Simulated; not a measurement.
# Mn2As2Zn, LDA with spin-orbit coupling: a self-consistent calculation at fixed positions

Program: an electronic-structure code (development build), plane waves with its own PAW datasets. The cell is strained, with displaced atoms. It was generated, and needn't be a real material.

## Input

Lengths are in Å, energies in eV and positions fractional. Keys for the starting density, mixing and convergence are left out.

```yaml
crystal:
  lattice:
    - [3.992843, -0.015632, -0.015867]
    - [-2.009959, 3.48898, -0.011299]
    - [-0.025439, -0.035605, 6.369482]
  atoms:
    - { symbol: Mn, position: [0.321903, 0.638447, 0.366992] }
    - { symbol: Mn, position: [0.599815, 0.305716, 0.60157] }
    - { symbol: As, position: [0.420276, 0.706289, 0.782023] }
    - { symbol: As, position: [0.58566, 0.257485, 0.220682] }
    - { symbol: Zn, position: [0.041167, 0.931654, 0.028149] }
kpoints:
  mp_grid: { grid: [5, 5, 3], shift: [0.0, 0.0, 0.5] }
magnetization:
  noncollinear: true
  spin_orbit: true
scf:
  occupations: { method: fermi_dirac, width: 0.0654 }
hamiltonian:
  pseudopotentials: { kind: paw_fr }
  xc: lda
basis:
  ecutwfc: 420
```

## Result

- Free energy: -20473.6930 eV per cell, -4094.7386 eV per atom (its zero depends on the PAW datasets)
- Energy extrapolated to zero smearing: -20473.6254 eV per cell
- Valence electrons: 72
- k-points at the start of the run: 38
- Spin: spinor wavefunctions, with every site's spin moment under 0.01 μB

Electrons near each atom are the smooth valence density's integral over a sphere (radii in Å: Mn 1.40, As 1.40, Zn 1.40). The spheres may overlap, only waves up to 11 Å⁻¹ are summed, and the values aren't ionic charges.

| Atom | Electrons |
|---|---|
| Mn 1 | 14.49 |
| Mn 2 | 14.49 |
| As 3 | 14.14 |
| As 4 | 14.41 |
| Zn 5 | 11.32 |

Long-wave Fourier components of the smooth valence density, as its integral over the cell times exp(-iG·r), in electrons:

| h k l | d, Å | Re | Im |
|---|---|---|---|
| 0 0 1 | 6.369 | -4.30 | -3.95 |
| 0 1 0 | 3.481 | -6.39 | 1.39 |
| 1 -1 0 | 3.475 | -8.29 | -5.28 |
| 1 0 0 | 3.452 | -24.3 | -5.50 |
| 0 0 2 | 3.184 | -9.09 | -2.25 |
| 0 1 -1 | 3.069 | 21.5 | 6.83 |
| 1 -1 -1 | 3.053 | 16.6 | -6.10 |
| 1 0 -1 | 3.051 | 15.8 | 2.46 |
| 1 -1 1 | 3.049 | 3.86 | -0.51 |
| 0 1 1 | 3.040 | 7.21 | 5.38 |
| 1 0 1 | 3.019 | 13.4 | -4.00 |
| 0 1 -2 | 2.363 | 27.9 | 5.95 |
| 1 0 -2 | 2.355 | 3.24 | -0.03 |
| 1 -1 -2 | 2.349 | 33.5 | -5.62 |

A later search on this cell and these settings reached a lower state, so the state above isn't the ground state.
